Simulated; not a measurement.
# Te4Au4I4, PBE: a self-consistent calculation at fixed positions

Program: an electronic-structure code (development build), plane waves with its own PAW datasets. The cell is a slab in vacuum. It was generated, and needn't be a real material.

## Input

Lengths are in Å, energies in eV and positions fractional. Keys for the starting density, mixing and convergence are left out.

```yaml
crystal:
  lattice:
    - [7.20313, 0.0, 0.0]
    - [-0.005819, 7.566496, 0.0]
    - [0.0, 0.0, 14.63659]
  atoms:
    - { symbol: Te, position: [0.531335, 0.122353, 0.255086] }
    - { symbol: Te, position: [0.316811, 0.630832, 0.032196] }
    - { symbol: Te, position: [0.165663, 0.878159, 0.258861] }
    - { symbol: Te, position: [0.662941, 0.357235, 0.02799] }
    - { symbol: Au, position: [0.250099, 0.14378, 0.37553] }
    - { symbol: Au, position: [0.308632, 0.65038, 0.380813] }
    - { symbol: Au, position: [0.44973, 0.867845, 0.149016] }
    - { symbol: Au, position: [0.381958, 0.352229, 0.143699] }
    - { symbol: I, position: [0.921755, 0.10726, 0.444433] }
    - { symbol: I, position: [0.647006, 0.592114, 0.313358] }
    - { symbol: I, position: [0.760694, 0.915963, 0.082683] }
    - { symbol: I, position: [0.068409, 0.42072, 0.205811] }
kpoints:
  mp_grid: { grid: [3, 3, 1], shift: [0.0, 0.5, 0.0] }
magnetization:
  spin_polarized: false
scf:
  occupations: { method: fermi_dirac }
  lower_state_search: "off"
hamiltonian:
  pseudopotentials: { kind: paw }
  xc: pbe
basis:
  ecutwfc: 420
```

## Result

- Free energy: -110566.3754 eV per cell, -9213.8646 eV per atom (its zero depends on the PAW datasets)
- Energy extrapolated to zero smearing: -110566.3291 eV per cell
- Valence electrons: 208
- k-points at the start of the run: 5
- Spin: not polarised

Electrons near each atom are the smooth valence density's integral over a sphere (radii in Å: Te 1.40, Au 1.40, I 1.40). The spheres may overlap, only waves up to 11 Å⁻¹ are summed, and the values aren't ionic charges.

| Atom | Electrons |
|---|---|
| Te 1 | 14.13 |
| Te 2 | 14.01 |
| Te 3 | 14.03 |
| Te 4 | 13.94 |
| Au 5 | 17.82 |
| Au 6 | 17.72 |
| Au 7 | 18.11 |
| Au 8 | 18.02 |
| I 9 | 15.09 |
| I 10 | 15.07 |
| I 11 | 15.15 |
| I 12 | 15.12 |

Long-wave Fourier components of the smooth valence density, as its integral over the cell times exp(-iG·r), in electrons:

| h k l | d, Å | Re | Im |
|---|---|---|---|
| 0 0 1 | 14.637 | 21.8 | -137 |
| 0 1 0 | 7.566 | 2.67 | -2.21 |
| 0 0 2 | 7.318 | -13.9 | -7.28 |
| 1 0 0 | 7.203 | -36.2 | -32.3 |
| 0 1 1 | 6.721 | -16.4 | 2.98 |
| 0 1 -1 | 6.721 | -17.9 | 12.3 |
| 1 0 1 | 6.463 | -60.6 | 39.3 |
| 1 0 -1 | 6.463 | 0.86 | -13.0 |
| 0 1 2 | 5.260 | -1.86 | -0.96 |
| 0 1 -2 | 5.260 | -3.70 | -5.44 |
| 1 -1 0 | 5.219 | 0.43 | 19.4 |
| 1 1 0 | 5.215 | 19.6 | 0.18 |
| 1 0 2 | 5.134 | 19.3 | 38.9 |
| 1 0 -2 | 5.134 | -5.66 | 1.52 |

This state isn't known to be the ground state.
